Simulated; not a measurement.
# Zn2S2, a composed functional: a self-consistent calculation at fixed positions

Program: an electronic-structure code (development build), plane waves with its own PAW datasets. The cell matches entry 1011196 of the Crystallography Open Database, at 1.039 times its volume per atom.

## Input

Lengths are in Å, energies in eV and positions fractional. Keys for the starting density, mixing and convergence are left out.

```yaml
crystal:
  lattice:
    - [3.88489359, 0.0, 0.0]
    - [-1.9424468, 3.36441305, 0.0]
    - [0.0, 0.0, 6.35700654]
  atoms:
    - { symbol: Zn, position: [0.3333, 0.6667, 0.0] }
    - { symbol: Zn, position: [0.6666, 0.3333, 0.5] }
    - { symbol: S, position: [0.3333, 0.6667, 0.375] }
    - { symbol: S, position: [0.6666, 0.3333, 0.875] }
kpoints:
  mp_grid: { grid: [5, 5, 3], shift: [0.0, 0.0, 0.0] }
magnetization:
  spin_polarized: false
scf:
  occupations: { method: fermi_dirac }
  lower_state_search: "off"
hamiltonian:
  pseudopotentials: { kind: paw }
  xc: { exchange: { rpw86: 0.8, rpbe: 0.2 }, correlation: pbesol }
basis:
  ecutwfc: 420
```

## Result

- Free energy: -8535.4845 eV per cell, -2133.8711 eV per atom (its zero depends on the PAW datasets)
- Energy extrapolated to zero smearing: -8535.4845 eV per cell
- Valence electrons: 36
- k-points at the start of the run: 18
- Spin: not polarised

Electrons near each atom are the smooth valence density's integral over a sphere (radii in Å: Zn 1.40, S 1.32). The spheres may overlap, only waves up to 11 Å⁻¹ are summed, and the values aren't ionic charges.

| Atom | Electrons |
|---|---|
| Zn 1 | 11.30 |
| Zn 2 | 11.30 |
| S 3 | 5.42 |
| S 4 | 5.42 |

Long-wave Fourier components of the smooth valence density, as its integral over the cell times exp(-iG·r), in electrons:

| h k l | d, Å | Re | Im |
|---|---|---|---|
| 1 0 0 | 3.364 | -12.1 | 0.00 |
| 1 -1 0 | 3.364 | -12.1 | 0.00 |
| 0 1 0 | 3.364 | -12.1 | 0.00 |
| 0 0 2 | 3.179 | 17.3 | 5.86 |
| 1 0 1 | 2.974 | -3.21 | -11.3 |
| 1 0 -1 | 2.974 | 3.22 | -11.3 |
| 1 -1 1 | 2.974 | 3.21 | 11.3 |
| 1 -1 -1 | 2.974 | -3.22 | 11.3 |
| 0 1 1 | 2.974 | 3.21 | 11.3 |
| 0 1 -1 | 2.974 | -3.21 | 11.3 |
| 1 0 2 | 2.311 | -7.17 | -1.43 |
| 1 0 -2 | 2.311 | -7.17 | 1.42 |
| 1 -1 2 | 2.311 | -7.17 | -1.43 |
| 1 -1 -2 | 2.311 | -7.17 | 1.42 |

This state isn't known to be the ground state.
